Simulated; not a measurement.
# SbBr2, r2SCAN: a self-consistent calculation at fixed positions

Program: an electronic-structure code (development build), plane waves with its own PAW datasets. The cell is a known structure type with other elements put in, at an estimated volume. It was generated, and needn't be a real material.

## Input

Lengths are in Å, energies in eV and positions fractional. Keys for the starting density, mixing and convergence are left out.

```yaml
crystal:
  lattice:
    - [0.0, 3.881041, 3.881041]
    - [3.881041, 0.0, 3.881041]
    - [3.881041, 3.881041, 0.0]
  atoms:
    - { symbol: Sb, position: [0.0, 0.0, 0.0] }
    - { symbol: Br, position: [0.25, 0.25, 0.25] }
    - { symbol: Br, position: [0.75, 0.75, 0.75] }
kpoints:
  mp_grid: { grid: [4, 4, 4], shift: [0.0, 0.0, 0.0] }
magnetization:
  spin_polarized: false
scf:
  occupations: { method: methfessel_paxton, width: 0.0573 }
  lower_state_search: "off"
hamiltonian:
  pseudopotentials: { kind: paw }
  xc: r2scan
basis:
  ecutwfc: 500
```

## Result

- Free energy: -12084.5788 eV per cell, -4028.1929 eV per atom (its zero depends on the PAW datasets)
- Energy extrapolated to zero smearing: -12084.5773 eV per cell
- Valence electrons: 29
- k-points at the start of the run: 8
- Spin: not polarised

Electrons near each atom are the smooth valence density's integral over a sphere (radii in Å: Sb 1.40, Br 1.40). The spheres may overlap, only waves up to 11 Å⁻¹ are summed, and the values aren't ionic charges.

| Atom | Electrons |
|---|---|
| Sb 1 | 12.57 |
| Br 2 | 5.93 |
| Br 3 | 5.93 |

Long-wave Fourier components of the smooth valence density, as its integral over the cell times exp(-iG·r), in electrons:

| h k l | d, Å | Re | Im |
|---|---|---|---|
| 0 0 1 | 4.481 | 11.2 | 0.00 |
| 0 1 0 | 4.481 | 11.2 | 0.00 |
| 1 0 0 | 4.481 | 11.2 | 0.00 |
| 1 1 1 | 4.481 | 11.2 | 0.00 |
| 0 1 1 | 3.881 | 2.13 | 0.00 |
| 1 0 1 | 3.881 | 2.13 | 0.00 |
| 1 1 0 | 3.881 | 2.13 | 0.00 |
| 0 1 -1 | 2.744 | 12.8 | 0.00 |
| 1 0 -1 | 2.744 | 12.8 | 0.00 |
| 1 1 2 | 2.744 | 12.8 | 0.00 |
| 1 2 1 | 2.744 | 12.8 | 0.00 |
| 1 -1 0 | 2.744 | 12.8 | 0.00 |
| 2 1 1 | 2.744 | 12.8 | 0.00 |
| 0 1 2 | 2.340 | 6.99 | 0.00 |

This state isn't known to be the ground state.
